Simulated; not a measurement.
# IrCa2, a composed functional: a self-consistent calculation at fixed positions

Program: an electronic-structure code (development build), plane waves with its own PAW datasets. The cell is a known structure type with other elements put in, at an estimated volume. It was generated, and needn't be a real material.

## Input

Lengths are in Å, energies in eV and positions fractional. Keys for the starting density, mixing and convergence are left out.

```yaml
crystal:
  lattice:
    - [3.6415682, 0.0, 0.0]
    - [-1.8207846, 3.1536916, 0.0]
    - [0.0, 0.0, 4.9971964]
  atoms:
    - { symbol: Ir, position: [0.0, 0.0, 0.0], spin: 1.0 }
    - { symbol: Ca, position: [0.33333, 0.66667, 0.25] }
    - { symbol: Ca, position: [0.66667, 0.33333, 0.75] }
kpoints:
  mp_grid: { grid: [3, 3, 2], shift: [0, 0, 0] }
magnetization:
  spin_polarized: true
scf:
  occupations: { method: fermi_dirac }
hamiltonian:
  pseudopotentials: { kind: paw }
  xc:
    exchange: pbe
    correlation: pbe
    exx: [{ coeff: 0.305, omega: 0.486 }, { coeff: 0.044 }]
basis:
  ecutwfc: 420
```

## Result

The hybrid ran on the mesh above. Its free energy and density were then corrected to a 6×6×4 mesh, by adding the change that a PBE run showed between the two meshes.

- Free energy: -15569.5426 eV per cell, -5189.8475 eV per atom (its zero depends on the PAW datasets)
- Valence electrons: 37
- k-points at the start of the run: 6
- Spin: collinear, with every site's spin moment under 0.01 μB

Electrons near each atom are the smooth valence density's integral over a sphere (radii in Å: Ir 1.40, Ca 1.40). The spheres may overlap, only waves up to 11 Å⁻¹ are summed, and the values aren't ionic charges.

| Atom | Electrons |
|---|---|
| Ir 1 | 16.61 |
| Ca 2 | 9.20 |
| Ca 3 | 9.20 |

Long-wave Fourier components of the smooth valence density, as its integral over the cell times exp(-iG·r), in electrons:

| h k l | d, Å | Re | Im |
|---|---|---|---|
| 0 0 1 | 4.997 | 14.2 | 0.00 |
| 0 1 0 | 3.154 | 4.82 | 0.00 |
| 1 -1 0 | 3.154 | 4.82 | 0.00 |
| 1 0 0 | 3.154 | 4.82 | 0.00 |
| 0 1 1 | 2.667 | 17.6 | 0.00 |
| 0 1 -1 | 2.667 | -0.04 | 0.00 |
| 1 -1 1 | 2.667 | 17.6 | 0.00 |
| 1 -1 -1 | 2.667 | -0.04 | 0.00 |
| 1 0 1 | 2.667 | -0.04 | 0.00 |
| 1 0 -1 | 2.667 | 17.6 | 0.00 |
| 0 0 2 | 2.499 | -1.48 | 0.00 |
| 0 1 2 | 1.958 | 8.87 | 0.00 |
| 0 1 -2 | 1.958 | 9.12 | 0.00 |
| 1 0 2 | 1.958 | 9.12 | 0.00 |

This state isn't known to be the ground state.
